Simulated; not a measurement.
# Ni4Er2, a composed functional: a self-consistent calculation at fixed positions

Program: an electronic-structure code (development build), plane waves with its own PAW datasets. The cell is a known structure type with other elements put in, at an estimated volume. It was generated, and needn't be a real material.

## Input

Lengths are in Å, energies in eV and positions fractional. Keys for the starting density, mixing and convergence are left out.

```yaml
crystal:
  lattice:
    - [0.0, 3.638564, 3.638564]
    - [3.638564, 0.0, 3.638564]
    - [3.638564, 3.638564, 0.0]
  atoms:
    - { symbol: Ni, position: [0.625, 0.625, 0.625] }
    - { symbol: Ni, position: [0.125, 0.625, 0.625] }
    - { symbol: Ni, position: [0.625, 0.625, 0.125] }
    - { symbol: Ni, position: [0.625, 0.125, 0.625] }
    - { symbol: Er, position: [0.0, 0.0, 0.0] }
    - { symbol: Er, position: [0.25, 0.25, 0.25] }
kpoints:
  mp_grid: { grid: [3, 3, 3], shift: [0, 0, 0] }
magnetization:
  spin_polarized: false
scf:
  occupations: { method: gaussian, width: 0.0788 }
hamiltonian:
  pseudopotentials: { kind: paw }
  xc: { exchange: pbesol, correlation: pbesol, exx: { coeff: 0.33 } }
basis:
  ecutwfc: 420
```

## Result

The hybrid ran on the mesh above. Its free energy and density were then corrected to a 4×4×4 mesh, by adding the change that a PBEsol run showed between the two meshes.

- Free energy: -47281.9099 eV per cell, -7880.3183 eV per atom (its zero depends on the PAW datasets)
- Valence electrons: 116
- Spin: not polarised

Electrons near each atom are the smooth valence density's integral over a sphere (radii in Å: Ni 1.38, Er 1.40). The spheres may overlap, only waves up to 11 Å⁻¹ are summed, and the values aren't ionic charges.

| Atom | Electrons |
|---|---|
| Ni 1 | 17.71 |
| Ni 2 | 17.71 |
| Ni 3 | 17.71 |
| Ni 4 | 17.71 |
| Er 5 | 20.22 |
| Er 6 | 20.22 |

Long-wave Fourier components of the smooth valence density, as its integral over the cell times exp(-iG·r), in electrons:

| h k l | d, Å | Re | Im |
|---|---|---|---|
| 0 1 0 | 4.202 | -4.62 | 4.62 |
| 1 0 0 | 4.202 | -4.62 | 4.62 |
| 0 0 1 | 4.202 | -4.62 | 4.62 |
| 1 1 1 | 4.202 | -4.62 | -4.62 |
| 1 -1 0 | 2.573 | 26.3 | 0.00 |
| 0 1 -1 | 2.573 | 26.3 | 0.00 |
| 1 0 -1 | 2.573 | 26.3 | 0.00 |
| 1 2 1 | 2.573 | 26.3 | 0.00 |
| 2 1 1 | 2.573 | 26.4 | 0.00 |
| 1 1 2 | 2.573 | 26.3 | 0.00 |
| 0 2 1 | 2.194 | 27.5 | 27.5 |
| 1 1 -1 | 2.194 | 27.5 | -27.5 |
| 1 2 0 | 2.194 | 27.5 | 27.5 |
| 1 -1 1 | 2.194 | 27.5 | -27.5 |

This state isn't known to be the ground state.
